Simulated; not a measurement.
# BiKS2, BLYP: a self-consistent calculation at fixed positions

Program: an electronic-structure code (development build), plane waves with its own PAW datasets. The cell is strained, with displaced atoms. It was generated, and needn't be a real material.

## Input

Lengths are in Å, energies in eV and positions fractional. Keys for the starting density, mixing and convergence are left out.

```yaml
crystal:
  lattice:
    - [2.1269, 3.610071, 0.047645]
    - [-2.059941, 3.571412, 0.009188]
    - [0.046267, -2.335308, 7.451501]
  atoms:
    - { symbol: Bi, position: [0.960996, 0.022857, 0.011766] }
    - { symbol: K, position: [0.499277, 0.498992, 0.528336] }
    - { symbol: S, position: [0.760678, 0.657226, 0.243846] }
    - { symbol: S, position: [0.31311, 0.150648, 0.761008] }
kpoints:
  mp_grid: { grid: [5, 5, 3], shift: [0.5, 0.0, 0.5] }
magnetization:
  spin_polarized: false
scf:
  occupations: { method: fermi_dirac }
  lower_state_search: "off"
hamiltonian:
  pseudopotentials: { kind: paw }
  xc: blyp
basis:
  ecutwfc: 420
```

## Result

- Free energy: -15784.8504 eV per cell, -3946.2126 eV per atom (its zero depends on the PAW datasets)
- Energy extrapolated to zero smearing: -15784.8504 eV per cell
- Valence electrons: 36
- k-points at the start of the run: 38
- Spin: not polarised

Electrons near each atom are the smooth valence density's integral over a sphere (radii in Å: Bi 1.40, K 1.40, S 1.32). The spheres may overlap, only waves up to 11 Å⁻¹ are summed, and the values aren't ionic charges.

| Atom | Electrons |
|---|---|
| Bi 1 | 12.58 |
| K 2 | 7.92 |
| S 3 | 5.24 |
| S 4 | 5.26 |

Long-wave Fourier components of the smooth valence density, as the integral over the cell of the density times exp(-iG·r), in electrons:

| h k l | d, Å | Re | Im |
|---|---|---|---|
| 0 0 1 | 7.469 | 5.86 | 0.45 |
| 0 0 2 | 3.734 | 7.72 | -3.25 |
| 1 0 0 | 3.612 | 1.99 | 2.40 |
| 0 1 0 | 3.538 | 3.31 | -1.19 |
| 1 1 -1 | 3.536 | 3.87 | 0.79 |
| 1 0 -1 | 3.443 | 7.66 | 5.23 |
| 1 1 0 | 3.434 | 8.45 | -1.39 |
| 0 1 -1 | 3.425 | 9.13 | -3.34 |
| 1 0 1 | 3.089 | 18.4 | -0.91 |
| 0 1 1 | 3.010 | 17.2 | 0.51 |
| 1 1 -2 | 3.002 | 17.3 | 5.85 |
| 1 1 1 | 2.823 | 1.73 | 0.65 |
| 0 1 -2 | 2.811 | 2.36 | -2.00 |
| 1 0 -2 | 2.796 | 2.52 | 1.06 |

This state isn't known to be the ground state.
